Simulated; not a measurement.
# Sn3NiSc, a composed functional: a self-consistent calculation at fixed positions

Program: an electronic-structure code (development build), plane waves with its own PAW datasets. The cell is a known structure type with other elements put in, then strained and with its atoms displaced. It was generated, and needn't be a real material.

## Input

Lengths are in Å, energies in eV and positions fractional. Keys for the starting density, mixing and convergence are left out.

```yaml
crystal:
  lattice:
    - [-0.015326, 4.694312, -0.085696]
    - [4.475254, -0.015326, -0.051507]
    - [2.289077, 2.437845, -5.535727]
  atoms:
    - { symbol: Sn, position: [0.747254, 0.229542, 0.505907] }
    - { symbol: Sn, position: [0.256991, 0.744847, 0.498867] }
    - { symbol: Sn, position: [0.41983, 0.424911, 0.146541] }
    - { symbol: Ni, position: [0.655666, 0.649735, 0.68909] }
    - { symbol: Sc, position: [0.97718, 0.989614, 0.022811] }
kpoints:
  mp_grid: { grid: [4, 5, 4], shift: [0.5, 0.5, 0.5] }
magnetization:
  spin_polarized: false
scf:
  occupations: { method: cold, width: 0.0102 }
  lower_state_search: "off"
hamiltonian:
  pseudopotentials: { kind: paw }
  xc: { exchange: r2scan, correlation: pbesol }
basis:
  ecutwfc: 500
```

## Result

- Free energy: -26137.0916 eV per cell, -5227.4183 eV per atom (its zero depends on the PAW datasets)
- Energy extrapolated to zero smearing: -26137.0916 eV per cell
- Valence electrons: 71
- k-points at the start of the run: 40
- Spin: not polarised

Electrons near each atom are the smooth valence density's integral over a sphere (radii in Å: Sn 1.40, Ni 1.38, Sc 1.40). The spheres may overlap, only waves up to 11 Å⁻¹ are summed, and the values aren't ionic charges.

| Atom | Electrons |
|---|---|
| Sn 1 | 12.37 |
| Sn 2 | 12.33 |
| Sn 3 | 12.38 |
| Ni 4 | 17.88 |
| Sc 5 | 9.21 |

Long-wave Fourier components of the smooth valence density, as its integral over the cell times exp(-iG·r), in electrons:

| h k l | d, Å | Re | Im |
|---|---|---|---|
| 0 0 1 | 5.463 | -13.5 | 5.11 |
| 1 0 1 | 4.369 | -10.3 | -8.76 |
| 1 0 0 | 4.255 | -10.7 | 9.11 |
| 0 1 1 | 4.174 | -10.3 | -9.38 |
| 0 1 0 | 4.108 | -9.57 | 8.46 |
| 1 -1 0 | 3.250 | 12.1 | 1.92 |
| 1 1 1 | 3.226 | 12.0 | 0.49 |
| 1 0 2 | 2.929 | 17.7 | 4.05 |
| 0 1 2 | 2.856 | 17.5 | 4.06 |
| 1 1 2 | 2.830 | 21.0 | 6.35 |
| 1 0 -1 | 2.828 | 18.3 | -3.21 |
| 1 -1 1 | 2.804 | 21.5 | 4.41 |
| 0 1 -1 | 2.794 | 16.1 | -3.25 |
| 1 -1 -1 | 2.782 | 19.9 | -5.70 |

This state isn't known to be the ground state.
